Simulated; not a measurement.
# O6ZnV2, r2SCAN: a self-consistent calculation at fixed positions

Program: an electronic-structure code (development build), plane waves with its own PAW datasets. The cell is strained, with displaced atoms. It was generated, and needn't be a real material.

## Input

Lengths are in Å, energies in eV and positions fractional. Keys for the starting density, mixing and convergence are left out.

```yaml
crystal:
  lattice:
    - [-0.004312, 3.489035, -0.001816]
    - [4.58708, -1.750169, 0.004763]
    - [2.390767, 0.000196, -6.035211]
  atoms:
    - { symbol: O, position: [0.978558, 0.951312, 0.721891] }
    - { symbol: O, position: [0.052575, 0.027217, 0.291363] }
    - { symbol: O, position: [0.747026, 0.428324, 0.439226] }
    - { symbol: O, position: [0.314859, 0.606514, 0.574831] }
    - { symbol: O, position: [0.691287, 0.282645, 0.905035] }
    - { symbol: O, position: [0.417664, 0.694224, 0.109236] }
    - { symbol: Zn, position: [0.959512, 0.958782, 0.015894] }
    - { symbol: V, position: [0.874717, 0.624632, 0.666633] }
    - { symbol: V, position: [0.215572, 0.3681, 0.343358] }
kpoints:
  mp_grid: { grid: [6, 4, 3], shift: [0.0, 0.0, 0.0] }
magnetization:
  spin_polarized: false
scf:
  occupations: { method: fermi_dirac }
  lower_state_search: "off"
hamiltonian:
  pseudopotentials: { kind: paw }
  xc: r2scan
basis:
  ecutwfc: 500
```

## Result

- Free energy: -12575.3712 eV per cell, -1397.2635 eV per atom (its zero depends on the PAW datasets)
- Energy extrapolated to zero smearing: -12575.3712 eV per cell
- Valence electrons: 74
- k-points at the start of the run: 38
- Spin: not polarised

Electrons near each atom are the smooth valence density's integral over a sphere (radii in Å: O 0.95, Zn 1.40, V 1.40). The spheres may overlap, only waves up to 11 Å⁻¹ are summed, and the values aren't ionic charges.

| Atom | Electrons |
|---|---|
| O 1 | 5.78 |
| O 2 | 5.73 |
| O 3 | 5.78 |
| O 4 | 5.83 |
| O 5 | 5.68 |
| O 6 | 5.77 |
| Zn 7 | 11.99 |
| V 8 | 14.41 |
| V 9 | 13.86 |

Long-wave Fourier components of the smooth valence density, as the integral over the cell of the density times exp(-iG·r), in electrons:

| h k l | d, Å | Re | Im |
|---|---|---|---|
| 0 0 1 | 6.037 | -4.81 | -0.49 |
| 0 1 1 | 4.308 | 9.48 | 0.63 |
| 0 1 0 | 4.264 | -5.81 | 3.59 |
| 1 -1 0 | 3.232 | 14.8 | -0.79 |
| 1 0 0 | 3.226 | 17.5 | 1.47 |
| 0 1 2 | 3.048 | 23.2 | 0.11 |
| 1 -1 -1 | 3.029 | -10.4 | 8.20 |
| 1 0 1 | 3.027 | -14.0 | 8.99 |
| 0 0 2 | 3.019 | 1.21 | -1.29 |
| 0 1 -1 | 3.002 | 25.6 | 2.36 |
| 1 -1 1 | 2.699 | 15.3 | -3.89 |
| 1 0 -1 | 2.693 | 12.5 | 1.27 |
| 1 0 2 | 2.376 | -3.58 | 3.49 |
| 1 -1 -2 | 2.376 | -3.78 | 1.84 |

This state isn't known to be the ground state.
